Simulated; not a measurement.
# ScSnNi2, PBEsol: a self-consistent calculation at fixed positions

Program: an electronic-structure code (development build), plane waves with its own PAW datasets. The cell is a known structure type with other elements put in, then strained and with its atoms displaced. It was generated, and needn't be a real material.

## Input

Lengths are in Å, energies in eV and positions fractional. Keys for the starting density, mixing and convergence are left out.

```yaml
crystal:
  lattice:
    - [0.081974, 3.035475, 3.07912]
    - [3.110749, -0.002318, 3.163412]
    - [3.108091, 3.117109, 0.000339]
  atoms:
    - { symbol: Sc, position: [0.528781, 0.434217, 0.60962] }
    - { symbol: Sn, position: [0.992008, 0.028003, 0.032549] }
    - { symbol: Ni, position: [0.247617, 0.296772, 0.297502], spin: 2, spin_axis: [-0.66561, -0.67961, 0.30836] }
    - { symbol: Ni, position: [0.644774, 0.80865, 0.701393], spin: 2, spin_axis: [-0.58748, -0.07023, 0.80618] }
kpoints:
  mp_grid: { grid: [5, 5, 5], shift: [0.5, 0.5, 0.0] }
magnetization:
  noncollinear: true
  spin_orbit: false
scf:
  occupations: { method: fermi_dirac }
hamiltonian:
  pseudopotentials: { kind: paw }
  xc: pbesol
basis:
  ecutwfc: 420
```

## Result

- Free energy: -19671.9508 eV per cell, -4917.9877 eV per atom (its zero depends on the PAW datasets)
- Energy extrapolated to zero smearing: -19671.9159 eV per cell
- Valence electrons: 61
- k-points at the start of the run: 63
- Spin: spinor wavefunctions, with every site's spin moment under 0.01 μB

Electrons near each atom are the smooth valence density's integral over a sphere (radii in Å: Sc 1.40, Sn 1.40, Ni 1.38). The spheres may overlap, only waves up to 11 Å⁻¹ are summed, and the values aren't ionic charges.

| Atom | Electrons |
|---|---|
| Sc 1 | 10.13 |
| Sn 2 | 12.69 |
| Ni 3 | 17.91 |
| Ni 4 | 18.14 |

Long-wave Fourier components of the smooth valence density, as the integral over the cell of the density times exp(-iG·r), in electrons:

| h k l | d, Å | Re | Im |
|---|---|---|---|
| 0 1 0 | 3.599 | 3.61 | -4.98 |
| 1 1 1 | 3.597 | 18.7 | 0.38 |
| 0 0 1 | 3.596 | -5.21 | 2.72 |
| 1 0 0 | 3.471 | -6.60 | -1.32 |
| 1 1 0 | 3.119 | -11.9 | 0.26 |
| 1 0 1 | 3.076 | -8.65 | -13.8 |
| 0 1 1 | 3.067 | -11.2 | 3.72 |
| 0 1 -1 | 2.221 | 28.3 | -2.72 |
| 1 2 1 | 2.218 | 28.2 | -9.19 |
| 1 1 2 | 2.201 | 21.1 | -6.92 |
| 2 1 1 | 2.160 | 21.9 | 0.43 |
| 1 0 -1 | 2.157 | 30.4 | 10.9 |
| 1 -1 0 | 2.144 | 25.4 | 11.6 |
| 1 2 0 | 1.900 | 6.29 | -5.31 |

This state isn't known to be the ground state.
